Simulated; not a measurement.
# OsF6K, a composed functional: a self-consistent calculation at fixed positions

Program: an electronic-structure code (development build), plane waves with its own PAW datasets. The cell is disordered. It was generated, and needn't be a real material.

## Input

Lengths are in Å, energies in eV and positions fractional. Keys for the starting density, mixing and convergence are left out.

```yaml
crystal:
  lattice:
    - [5.303051, -1.267672, 0.264989]
    - [-0.423208, 5.24309, -0.407908]
    - [-0.134731, -0.221698, 5.103757]
  atoms:
    - { symbol: Os, position: [0.324313, 0.41848, 0.870759] }
    - { symbol: F, position: [0.580733, 0.172785, 0.211093] }
    - { symbol: F, position: [0.302945, 0.293278, 0.366697] }
    - { symbol: F, position: [0.925756, 0.968447, 0.959245] }
    - { symbol: F, position: [0.789843, 0.402408, 0.895315] }
    - { symbol: F, position: [0.541638, 0.047871, 0.833285] }
    - { symbol: F, position: [0.532923, 0.799519, 0.231866] }
    - { symbol: K, position: [0.99388, 0.692607, 0.424371] }
kpoints:
  mp_grid: { grid: [4, 4, 4], shift: [0.0, 0.0, 0.5] }
magnetization:
  spin_polarized: false
scf:
  occupations: { method: fermi_dirac, width: 0.0304 }
  lower_state_search: "off"
hamiltonian:
  pseudopotentials: { kind: paw }
  xc: { exchange: pbe, correlation: pbe }
basis:
  ecutwfc: 420
```

## Result

- Free energy: -17755.4411 eV per cell, -2219.4301 eV per atom (its zero depends on the PAW datasets)
- Energy extrapolated to zero smearing: -17755.4121 eV per cell
- Valence electrons: 67
- k-points at the start of the run: 32
- Spin: not polarised

Electrons near each atom are the smooth valence density's integral over a sphere (radii in Å: Os 1.40, F 0.96, K 1.40). The spheres may overlap, only waves up to 11 Å⁻¹ are summed, and the values aren't ionic charges.

| Atom | Electrons |
|---|---|
| Os 1 | 13.73 |
| F 2 | 6.42 |
| F 3 | 6.50 |
| F 4 | 6.48 |
| F 5 | 6.50 |
| F 6 | 6.44 |
| F 7 | 6.47 |
| K 8 | 7.78 |

Long-wave Fourier components of the smooth valence density, as the integral over the cell of the density times exp(-iG·r), in electrons:

| h k l | d, Å | Re | Im |
|---|---|---|---|
| 1 0 0 | 5.186 | -11.5 | -1.76 |
| 0 0 1 | 5.074 | 14.9 | -0.39 |
| 0 1 0 | 4.979 | -2.80 | -9.62 |
| 1 -1 0 | 4.326 | 3.09 | 0.12 |
| 0 1 -1 | 3.775 | -3.89 | -2.14 |
| 1 0 -1 | 3.635 | -6.64 | 2.43 |
| 1 0 1 | 3.619 | -4.31 | 9.13 |
| 1 -1 1 | 3.459 | -0.57 | 8.64 |
| 0 1 1 | 3.368 | 7.71 | -12.3 |
| 1 -1 -1 | 3.147 | 2.78 | 5.26 |
| 1 1 0 | 3.137 | -7.90 | 19.0 |
| 1 1 -1 | 2.762 | 8.77 | -3.31 |
| 2 -1 0 | 2.664 | 13.1 | -23.6 |
| 2 0 0 | 2.593 | 5.85 | 7.48 |

This state isn't known to be the ground state.
